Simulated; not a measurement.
# Ir3Zr, r2SCAN with spin-orbit coupling: a self-consistent calculation at fixed positions

Program: an electronic-structure code (development build), plane waves with its own PAW datasets. The cell is a known structure type with other elements put in, then strained and with its atoms displaced. It was generated, and needn't be a real material.

## Input

Lengths are in Å, energies in eV and positions fractional. Keys for the starting density, mixing and convergence are left out.

```yaml
crystal:
  lattice:
    - [3.924601, -0.063377, -0.03641]
    - [-0.063377, 3.902657, -0.01028]
    - [-0.03641, -0.01028, 3.804046]
  atoms:
    - { symbol: Ir, position: [0.98522, 0.49413, 0.506235], spin: 1, spin_axis: [-0.00957, -0.0027, 0.99995] }
    - { symbol: Ir, position: [0.513607, 0.013108, 0.496599], spin: 1, spin_axis: [-0.00957, -0.0027, 0.99995] }
    - { symbol: Ir, position: [0.500501, 0.505313, 0.026271], spin: 1, spin_axis: [-0.00957, -0.0027, 0.99995] }
    - { symbol: Zr, position: [0.992162, 0.998444, 0.983813] }
kpoints:
  mp_grid: { grid: [5, 5, 5], shift: [0.0, 0.0, 0.5] }
magnetization:
  noncollinear: true
  spin_orbit: true
scf:
  occupations: { method: methfessel_paxton, width: 0.2417 }
hamiltonian:
  pseudopotentials: { kind: paw_fr }
  xc: r2scan
basis:
  ecutwfc: 500
```

## Result

- Free energy: -39964.3829 eV per cell, -9991.0957 eV per atom (its zero depends on the PAW datasets)
- Energy extrapolated to zero smearing: -39964.3843 eV per cell
- Valence electrons: 63
- k-points at the start of the run: 125
- Spin: spinor wavefunctions, with every site's spin moment under 0.01 μB

Electrons near each atom are the smooth valence density's integral over a sphere (radii in Å: Ir 1.40, Zr 1.40). The spheres may overlap, only waves up to 11 Å⁻¹ are summed, and the values aren't ionic charges.

| Atom | Electrons |
|---|---|
| Ir 1 | 16.36 |
| Ir 2 | 16.36 |
| Ir 3 | 16.34 |
| Zr 4 | 10.56 |

Long-wave Fourier components of the smooth valence density, as the integral over the cell of the density times exp(-iG·r), in electrons:

| h k l | d, Å | Re | Im |
|---|---|---|---|
| 1 0 0 | 3.922 | -4.56 | 2.63 |
| 0 1 0 | 3.901 | -4.57 | -0.97 |
| 0 0 1 | 3.804 | -4.69 | -0.99 |
| 1 -1 0 | 2.812 | -3.84 | 0.02 |
| 1 0 -1 | 2.757 | -3.65 | -3.94 |
| 0 1 -1 | 2.731 | -3.69 | -0.05 |
| 1 1 0 | 2.722 | -3.56 | 0.33 |
| 0 1 1 | 2.716 | -3.59 | 2.89 |
| 1 0 1 | 2.705 | -3.67 | 1.24 |
| 1 -1 -1 | 2.271 | 24.8 | 1.61 |
| 1 -1 1 | 2.251 | 24.5 | -0.14 |
| 1 1 -1 | 2.232 | 24.0 | 0.57 |
| 1 1 1 | 2.196 | 23.4 | -1.11 |
| 2 0 0 | 1.961 | 19.2 | 0.35 |

This state isn't known to be the ground state.
